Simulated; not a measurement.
# Ge4Sc8, PBE: a self-consistent calculation at fixed positions

Program: an electronic-structure code (development build), plane waves with its own PAW datasets. The cell is a known structure type with other elements put in, then strained and with its atoms displaced. It was generated, and needn't be a real material.

## Input

Lengths are in Å, energies in eV and positions fractional. Keys for the starting density, mixing and convergence are left out.

```yaml
crystal:
  lattice:
    - [7.092001, 0.302142, -0.184837]
    - [0.192537, 4.549947, 0.014935]
    - [-0.220378, 0.027944, 8.6917]
  atoms:
    - { symbol: Ge, position: [0.248735, 0.24347, 0.401915] }
    - { symbol: Ge, position: [0.243534, 0.770255, 0.892543] }
    - { symbol: Ge, position: [0.787908, 0.199172, 0.112834] }
    - { symbol: Ge, position: [0.741096, 0.764308, 0.607451] }
    - { symbol: Sc, position: [0.052193, 0.223003, 0.662487] }
    - { symbol: Sc, position: [0.453243, 0.738371, 0.19701] }
    - { symbol: Sc, position: [0.535785, 0.285408, 0.816166] }
    - { symbol: Sc, position: [0.973976, 0.720105, 0.303009] }
    - { symbol: Sc, position: [0.140727, 0.260466, 0.104863] }
    - { symbol: Sc, position: [0.411473, 0.740188, 0.57095] }
    - { symbol: Sc, position: [0.64889, 0.223167, 0.434434] }
    - { symbol: Sc, position: [0.845403, 0.745543, 0.907857] }
kpoints:
  mp_grid: { grid: [3, 4, 2], shift: [0.5, 0.0, 0.0] }
magnetization:
  spin_polarized: false
scf:
  occupations: { method: fermi_dirac }
  lower_state_search: "off"
hamiltonian:
  pseudopotentials: { kind: paw }
  xc: pbe
basis:
  ecutwfc: 420
```

## Result

- Free energy: -34271.1922 eV per cell, -2855.9327 eV per atom (its zero depends on the PAW datasets)
- Energy extrapolated to zero smearing: -34270.8897 eV per cell
- Valence electrons: 144
- k-points at the start of the run: 14
- Spin: not polarised

Electrons near each atom are the smooth valence density's integral over a sphere (radii in Å: Ge 1.40, Sc 1.40). The spheres may overlap, only waves up to 11 Å⁻¹ are summed, and the values aren't ionic charges.

| Atom | Electrons |
|---|---|
| Ge 1 | 13.05 |
| Ge 2 | 12.88 |
| Ge 3 | 13.00 |
| Ge 4 | 13.19 |
| Sc 5 | 9.37 |
| Sc 6 | 9.34 |
| Sc 7 | 9.37 |
| Sc 8 | 9.41 |
| Sc 9 | 9.64 |
| Sc 10 | 9.71 |
| Sc 11 | 9.58 |
| Sc 12 | 9.51 |

Long-wave Fourier components of the smooth valence density, as its integral over the cell times exp(-iG·r), in electrons:

| h k l | d, Å | Re | Im |
|---|---|---|---|
| 0 0 1 | 8.683 | -3.90 | -1.32 |
| 1 0 0 | 7.066 | 0.59 | 0.60 |
| 1 0 -1 | 5.625 | 13.3 | 4.32 |
| 1 0 1 | 5.346 | 6.85 | -5.70 |
| 0 1 0 | 4.537 | 4.29 | 0.77 |
| 0 0 2 | 4.341 | 4.73 | -2.61 |
| 0 1 1 | 4.038 | -14.7 | 2.25 |
| 0 1 -1 | 4.005 | 15.0 | 2.46 |
| 1 1 0 | 3.975 | -0.75 | -1.89 |
| 1 0 -2 | 3.788 | -20.3 | 4.59 |
| 1 -1 0 | 3.678 | 4.64 | 8.02 |
| 1 1 -1 | 3.643 | 18.3 | 1.44 |
| 1 0 2 | 3.616 | 15.5 | -1.82 |
| 1 1 1 | 3.586 | 19.7 | 3.62 |

This state isn't known to be the ground state.
